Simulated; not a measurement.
# RhHgCl6Cs2, a composed functional: a self-consistent calculation at fixed positions

Program: an electronic-structure code (development build), plane waves with its own PAW datasets. The cell is a known structure type with other elements put in, at an estimated volume. It was generated, and needn't be a real material.

## Input

Lengths are in Å, energies in eV and positions fractional. Keys for the starting density, mixing and convergence are left out.

```yaml
crystal:
  lattice:
    - [0.0, 7.40756, 0.0]
    - [7.40756, 0.0, 0.0]
    - [3.70378, 3.70378, -5.41912]
  atoms:
    - { symbol: Rh, position: [0.0, 0.0, 0.0] }
    - { symbol: Hg, position: [0.5, 0.5, 0.0] }
    - { symbol: Cl, position: [0.288, 0.288, 0.424] }
    - { symbol: Cl, position: [0.712, 0.712, 0.576] }
    - { symbol: Cs, position: [0.75, 0.25, 0.5] }
    - { symbol: Cs, position: [0.25, 0.75, 0.5] }
    - { symbol: Cl, position: [0.218, 0.218, 0.0] }
    - { symbol: Cl, position: [0.218, 0.782, 0.0] }
    - { symbol: Cl, position: [0.782, 0.782, 0.0] }
    - { symbol: Cl, position: [0.782, 0.218, 0.0] }
kpoints:
  mp_grid: { grid: [3, 3, 4], shift: [0.0, 0.0, 0.0] }
magnetization:
  spin_polarized: false
scf:
  occupations: { method: fermi_dirac, width: 0.0581 }
  lower_state_search: "off"
hamiltonian:
  pseudopotentials: { kind: paw }
  xc:
    exchange: { pbe: { weight: 1.0, kappa: 0.961, mu: 0.1218 } }
    correlation: lda
basis:
  ecutwfc: 420
```

## Result

- Free energy: -37868.8355 eV per cell, -3786.8835 eV per atom (its zero depends on the PAW datasets)
- Energy extrapolated to zero smearing: -37868.7615 eV per cell
- Valence electrons: 97
- k-points at the start of the run: 14
- Spin: not polarised

Electrons near each atom are the smooth valence density's integral over a sphere (radii in Å: Rh 1.40, Hg 1.40, Cl 1.28, Cs 1.40). The spheres may overlap, only waves up to 11 Å⁻¹ are summed, and the values aren't ionic charges.

| Atom | Electrons |
|---|---|
| Rh 1 | 16.33 |
| Hg 2 | 18.65 |
| Cl 3 | 6.26 |
| Cl 4 | 6.26 |
| Cs 5 | 6.69 |
| Cs 6 | 6.69 |
| Cl 7 | 6.29 |
| Cl 8 | 6.29 |
| Cl 9 | 6.29 |
| Cl 10 | 6.29 |

Long-wave Fourier components of the smooth valence density, as its integral over the cell times exp(-iG·r), in electrons:

| h k l | d, Å | Re | Im |
|---|---|---|---|
| 0 1 0 | 6.116 | -0.57 | 0.00 |
| 0 1 1 | 6.116 | -0.57 | 0.00 |
| 1 0 0 | 6.116 | -0.57 | 0.00 |
| 1 0 1 | 6.116 | -0.57 | 0.00 |
| 0 0 1 | 5.419 | 32.0 | 0.00 |
| 1 1 1 | 5.238 | 31.2 | 0.00 |
| 1 -1 0 | 5.238 | 31.2 | 0.00 |
| 1 1 0 | 3.766 | 28.2 | 0.00 |
| 1 1 2 | 3.766 | 28.2 | 0.00 |
| 1 -1 1 | 3.766 | 28.2 | 0.00 |
| 1 -1 -1 | 3.766 | 28.2 | 0.00 |
| 0 2 1 | 3.704 | 27.5 | 0.00 |
| 2 0 1 | 3.704 | 27.5 | 0.00 |
| 0 1 2 | 3.247 | 6.35 | 0.00 |

This state isn't known to be the ground state.
